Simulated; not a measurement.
# W4Li4Se8, a composed functional: a self-consistent calculation at fixed positions

Program: an electronic-structure code (development build), plane waves with its own PAW datasets. The cell is a known structure type with other elements put in, then strained and with its atoms displaced. It was generated, and needn't be a real material.

## Input

Lengths are in Å, energies in eV and positions fractional. Keys for the starting density, mixing and convergence are left out.

```yaml
crystal:
  lattice:
    - [3.937446, 5.969276, -0.006187]
    - [-3.314123, 5.947563, 0.066667]
    - [0.041038, 0.291278, 6.854908]
  atoms:
    - { symbol: W, position: [0.504308, 0.246191, 0.494266] }
    - { symbol: W, position: [0.493894, 0.767131, 0.497035] }
    - { symbol: Li, position: [0.016946, 0.71474, 0.036248] }
    - { symbol: Li, position: [0.956512, 0.280511, 0.994879] }
    - { symbol: W, position: [0.922928, 0.794784, 0.507641] }
    - { symbol: W, position: [0.08988, 0.179627, 0.491945] }
    - { symbol: Se, position: [0.111284, 0.43838, 0.748326] }
    - { symbol: Se, position: [0.868418, 0.578905, 0.243513] }
    - { symbol: Se, position: [0.657384, 0.906874, 0.767952] }
    - { symbol: Se, position: [0.337816, 0.079412, 0.23099] }
    - { symbol: Se, position: [0.124903, 0.861363, 0.755993] }
    - { symbol: Se, position: [0.865569, 0.111209, 0.234757] }
    - { symbol: Se, position: [0.70651, 0.356373, 0.733822] }
    - { symbol: Se, position: [0.320955, 0.625403, 0.262426] }
    - { symbol: Li, position: [0.539984, 0.20274, 0.997951] }
    - { symbol: Li, position: [0.461437, 0.779582, 0.995685] }
kpoints:
  mp_grid: { grid: [3, 3, 3], shift: [0.5, 0.5, 0.0] }
magnetization:
  spin_polarized: false
scf:
  occupations: { method: gaussian, width: 0.1027 }
  lower_state_search: "off"
hamiltonian:
  pseudopotentials: { kind: paw }
  xc: { exchange: { b88: 0.74, rpbe: 0.26 }, correlation: pbe }
basis:
  ecutwfc: 420
```

## Result

- Free energy: -86318.3372 eV per cell, -5394.8961 eV per atom (its zero depends on the PAW datasets)
- Energy extrapolated to zero smearing: -86318.3251 eV per cell
- Valence electrons: 196
- k-points at the start of the run: 14
- Spin: not polarised

Electrons near each atom are the smooth valence density's integral over a sphere (radii in Å: W 1.40, Li 1.40, Se 1.40). The spheres may overlap, only waves up to 11 Å⁻¹ are summed, and the values aren't ionic charges.

| Atom | Electrons |
|---|---|
| W 1 | 12.09 |
| W 2 | 12.17 |
| Li 3 | 3.22 |
| Li 4 | 3.14 |
| W 5 | 12.41 |
| W 6 | 12.34 |
| Se 7 | 15.13 |
| Se 8 | 15.19 |
| Se 9 | 15.31 |
| Se 10 | 15.37 |
| Se 11 | 15.21 |
| Se 12 | 15.18 |
| Se 13 | 15.12 |
| Se 14 | 15.17 |
| Li 15 | 2.81 |
| Li 16 | 2.83 |

Long-wave Fourier components of the smooth valence density, as its integral over the cell times exp(-iG·r), in electrons:

| h k l | d, Å | Re | Im |
|---|---|---|---|
| 0 0 1 | 6.853 | -35.2 | -1.05 |
| 1 0 0 | 6.344 | 11.9 | 2.09 |
| 0 1 0 | 6.039 | 9.84 | 3.78 |
| 1 1 0 | 5.951 | -2.21 | 0.66 |
| 1 0 1 | 4.702 | -6.52 | 5.55 |
| 1 0 -1 | 4.610 | 13.5 | -1.72 |
| 1 1 1 | 4.604 | -9.67 | -0.85 |
| 0 1 1 | 4.600 | -5.12 | -1.89 |
| 0 1 -1 | 4.465 | -1.68 | 1.32 |
| 1 1 -1 | 4.390 | 10.3 | 0.92 |
| 1 -1 0 | 3.620 | -12.9 | -1.10 |
| 2 1 0 | 3.563 | -4.09 | 1.75 |
| 0 0 2 | 3.427 | -52.2 | -2.94 |
| 1 2 0 | 3.401 | -3.86 | -3.87 |

This state isn't known to be the ground state.
